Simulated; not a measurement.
# Li4O8Ga4, PBE: a self-consistent calculation at fixed positions

Program: an electronic-structure code (development build), plane waves with its own PAW datasets. The cell is strained, with displaced atoms. It was generated, and needn't be a real material.

## Input

Lengths are in Å, energies in eV and positions fractional. Keys for the starting density, mixing and convergence are left out.

```yaml
crystal:
  lattice:
    - [5.460855, -0.025681, -0.018146]
    - [-0.030308, 6.544888, 0.006319]
    - [-0.016834, 0.004967, 5.087846]
  atoms:
    - { symbol: Li, position: [0.424249, 0.138073, 0.583202] }
    - { symbol: Li, position: [0.564919, 0.868833, 0.016119] }
    - { symbol: Li, position: [0.08573, 0.622026, 0.001492] }
    - { symbol: Li, position: [0.928931, 0.377904, 0.477208] }
    - { symbol: O, position: [0.051047, 0.107912, 0.377009] }
    - { symbol: O, position: [0.904139, 0.942981, 0.849396] }
    - { symbol: O, position: [0.460298, 0.602315, 0.875848] }
    - { symbol: O, position: [0.541869, 0.38239, 0.402164] }
    - { symbol: Ga, position: [0.116097, 0.127919, 0.999606] }
    - { symbol: Ga, position: [0.922705, 0.866123, 0.543153] }
    - { symbol: Ga, position: [0.430073, 0.61165, 0.471399] }
    - { symbol: Ga, position: [0.603606, 0.404028, 0.978318] }
    - { symbol: O, position: [0.418701, 0.141081, 0.874091] }
    - { symbol: O, position: [0.645159, 0.826355, 0.431449] }
    - { symbol: O, position: [0.070892, 0.649966, 0.448811] }
    - { symbol: O, position: [0.889981, 0.37494, 0.924515] }
kpoints:
  mp_grid: { grid: [4, 3, 4], shift: [0.0, 0.0, 0.0] }
magnetization:
  spin_polarized: false
scf:
  occupations: { method: fermi_dirac }
  lower_state_search: "off"
hamiltonian:
  pseudopotentials: { kind: paw }
  xc: pbe
basis:
  ecutwfc: 420
```

## Result

- Free energy: -20496.2708 eV per cell, -1281.0169 eV per atom (its zero depends on the PAW datasets)
- Energy extrapolated to zero smearing: -20496.2708 eV per cell
- Valence electrons: 112
- k-points at the start of the run: 26
- Spin: not polarised

Electrons near each atom are the smooth valence density's integral over a sphere (radii in Å: Li 1.40, O 0.95, Ga 1.40). The spheres may overlap, only waves up to 11 Å⁻¹ are summed, and the values aren't ionic charges.

| Atom | Electrons |
|---|---|
| Li 1 | 4.89 |
| Li 2 | 3.16 |
| Li 3 | 2.93 |
| Li 4 | 3.28 |
| O 5 | 5.69 |
| O 6 | 5.88 |
| O 7 | 5.88 |
| O 8 | 5.78 |
| Ga 9 | 13.03 |
| Ga 10 | 14.95 |
| Ga 11 | 13.42 |
| Ga 12 | 14.29 |
| O 13 | 5.82 |
| O 14 | 5.89 |
| O 15 | 5.78 |
| O 16 | 5.87 |

Long-wave Fourier components of the smooth valence density, as the integral over the cell of the density times exp(-iG·r), in electrons:

| h k l | d, Å | Re | Im |
|---|---|---|---|
| 0 1 0 | 6.545 | -3.02 | 0.27 |
| 1 0 0 | 5.461 | -0.73 | 3.89 |
| 0 0 1 | 5.088 | -2.13 | 6.80 |
| 1 -1 0 | 4.212 | 29.9 | -2.76 |
| 1 1 0 | 4.174 | 21.7 | -2.23 |
| 0 1 1 | 4.021 | 0.51 | -22.8 |
| 0 1 -1 | 4.013 | -0.54 | -30.6 |
| 1 0 -1 | 3.735 | 0.54 | -0.52 |
| 1 0 1 | 3.710 | -4.68 | -1.04 |
| 0 2 0 | 3.272 | 4.47 | -2.46 |
| 1 -1 -1 | 3.255 | -7.84 | -11.3 |
| 1 -1 1 | 3.235 | 0.80 | -8.94 |
| 1 1 -1 | 3.233 | 4.37 | -18.0 |
| 1 1 1 | 3.221 | -5.33 | -18.8 |

This state isn't known to be the ground state.
